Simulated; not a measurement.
# InCs2Cl6Na, a composed functional: a self-consistent calculation at fixed positions

Program: an electronic-structure code (development build), plane waves with its own PAW datasets. The cell is a slab in vacuum. It was generated, and needn't be a real material.

## Input

Lengths are in Å, energies in eV and positions fractional. Keys for the starting density, mixing and convergence are left out.

```yaml
crystal:
  lattice:
    - [7.409217, 0.0, 0.0]
    - [-3.431378, 6.423642, 0.0]
    - [0.0, 0.0, 21.82197439]
  atoms:
    - { symbol: In, position: [0.485356, 0.576047, 0.38951563] }
    - { symbol: Cs, position: [0.459627, 0.50486, 0.59483607] }
    - { symbol: Cs, position: [0.138494, 0.901466, 0.4635453] }
    - { symbol: Cl, position: [0.905254, 0.517999, 0.59267922] }
    - { symbol: Cl, position: [0.959008, 0.999654, 0.61048438] }
    - { symbol: Cl, position: [0.621832, 0.853604, 0.45057562] }
    - { symbol: Cl, position: [0.60842, 0.365946, 0.44027618] }
    - { symbol: Cl, position: [0.146272, 0.37589, 0.44911772] }
    - { symbol: Cl, position: [0.441913, 0.989742, 0.59609237] }
    - { symbol: Na, position: [0.77045, 0.15818, 0.52324017] }
kpoints:
  mp_grid: { grid: [3, 3, 1], shift: [0.0, 0.0, 0.0] }
magnetization:
  spin_polarized: false
scf:
  occupations: { method: fermi_dirac }
  lower_state_search: "off"
hamiltonian:
  pseudopotentials: { kind: paw }
  xc:
    exchange: { pbe: { weight: 1.0, kappa: 0.465, mu: 0.2266 } }
    correlation: { pbe: { weight: 1.0, beta: 0.0772 } }
efield:
  axis: 3
  dipole_correction: true
basis:
  ecutwfc: 420
```

## Result

- Free energy: -24851.7782 eV per cell, -2485.1778 eV per atom (its zero depends on the PAW datasets)
- Energy extrapolated to zero smearing: -24851.6217 eV per cell
- Valence electrons: 82
- k-points at the start of the run: 5
- Spin: not polarised

Electrons near each atom are the smooth valence density's integral over a sphere (radii in Å: In 1.40, Cs 1.40, Cl 1.28, Na 1.40). The spheres may overlap, only waves up to 11 Å⁻¹ are summed, and the values aren't ionic charges.

| Atom | Electrons |
|---|---|
| In 1 | 11.55 |
| Cs 2 | 6.67 |
| Cs 3 | 6.67 |
| Cl 4 | 6.06 |
| Cl 5 | 6.02 |
| Cl 6 | 6.31 |
| Cl 7 | 6.21 |
| Cl 8 | 6.17 |
| Cl 9 | 6.08 |
| Na 10 | 8.31 |

Long-wave Fourier components of the smooth valence density, as its integral over the cell times exp(-iG·r), in electrons:

| h k l | d, Å | Re | Im |
|---|---|---|---|
| 0 0 1 | 21.822 | -70.8 | 1.52 |
| 0 0 2 | 10.911 | 42.7 | -1.09 |
| 0 0 3 | 7.274 | -10.2 | -1.98 |
| 1 0 0 | 6.535 | -12.4 | 6.20 |
| 0 1 0 | 6.424 | -5.25 | -0.58 |
| 1 -1 0 | 6.299 | 7.17 | 8.15 |
| 1 0 1 | 6.261 | 7.02 | 1.86 |
| 1 0 -1 | 6.261 | 12.1 | -13.9 |
| 0 1 1 | 6.162 | 5.91 | 9.51 |
| 0 1 -1 | 6.162 | 0.37 | -6.06 |
| 1 -1 1 | 6.052 | 0.04 | -13.1 |
| 1 -1 -1 | 6.052 | -8.49 | -0.93 |
| 1 0 2 | 5.606 | 1.85 | -6.20 |
| 1 0 -2 | 5.606 | -6.82 | 17.1 |

This state isn't known to be the ground state.
